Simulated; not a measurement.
# Y4Hg4, PBE: a self-consistent calculation at fixed positions

Program: an electronic-structure code (development build), plane waves with its own PAW datasets. The cell is disordered. It was generated, and needn't be a real material.

## Input

Lengths are in Å, energies in eV and positions fractional. Keys for the starting density, mixing and convergence are left out.

```yaml
crystal:
  lattice:
    - [6.065627, -0.321324, -0.037387]
    - [0.046768, 5.949087, -1.704736]
    - [0.813217, 0.054286, 6.227393]
  atoms:
    - { symbol: "Y", position: [0.928931, 0.832517, 0.939273] }
    - { symbol: "Y", position: [0.414066, 0.051967, 0.128792] }
    - { symbol: "Y", position: [0.497483, 0.244436, 0.669922] }
    - { symbol: "Y", position: [0.024406, 0.377507, 0.495676] }
    - { symbol: Hg, position: [0.515143, 0.736018, 0.667075] }
    - { symbol: Hg, position: [0.50308, 0.596092, 0.197944] }
    - { symbol: Hg, position: [0.172085, 0.851672, 0.486873] }
    - { symbol: Hg, position: [0.849159, 0.329742, 0.997937] }
kpoints:
  mp_grid: { grid: [3, 3, 3], shift: [0.5, 0.5, 0.0] }
magnetization:
  spin_polarized: false
scf:
  occupations: { method: fermi_dirac, width: 0.0478 }
  lower_state_search: "off"
hamiltonian:
  pseudopotentials: { kind: paw }
  xc: pbe
basis:
  ecutwfc: 420
```

## Result

- Free energy: -70648.5978 eV per cell, -8831.0747 eV per atom (its zero depends on the PAW datasets)
- Energy extrapolated to zero smearing: -70648.5603 eV per cell
- Valence electrons: 124
- k-points at the start of the run: 14
- Spin: not polarised

Electrons near each atom are the smooth valence density's integral over a sphere (radii in Å: Y 1.40, Hg 1.40). The spheres may overlap, only waves up to 11 Å⁻¹ are summed, and the values aren't ionic charges.

| Atom | Electrons |
|---|---|
| Y 1 | 8.81 |
| Y 2 | 8.93 |
| Y 3 | 8.87 |
| Y 4 | 8.82 |
| Hg 5 | 18.71 |
| Hg 6 | 18.68 |
| Hg 7 | 18.76 |
| Hg 8 | 18.69 |

Long-wave Fourier components of the smooth valence density, as its integral over the cell times exp(-iG·r), in electrons:

| h k l | d, Å | Re | Im |
|---|---|---|---|
| 1 0 0 | 6.028 | -16.3 | -1.40 |
| 0 0 1 | 6.017 | -1.87 | 1.74 |
| 0 1 0 | 5.969 | -7.29 | 16.1 |
| 0 1 -1 | 4.929 | -5.32 | -26.2 |
| 1 0 1 | 4.529 | -3.74 | 29.4 |
| 1 -1 0 | 4.262 | -9.47 | 0.73 |
| 1 1 0 | 4.221 | 21.9 | -32.3 |
| 1 0 -1 | 4.031 | 8.47 | 25.4 |
| 1 -1 1 | 4.024 | -1.96 | -2.40 |
| 0 1 1 | 3.774 | -8.97 | -11.3 |
| 1 1 -1 | 3.637 | 1.74 | 6.81 |
| 1 1 1 | 3.299 | -6.37 | -8.36 |
| 1 -1 -1 | 3.107 | 1.97 | 5.74 |
| 0 1 -2 | 3.022 | 3.01 | -15.4 |

This state isn't known to be the ground state.
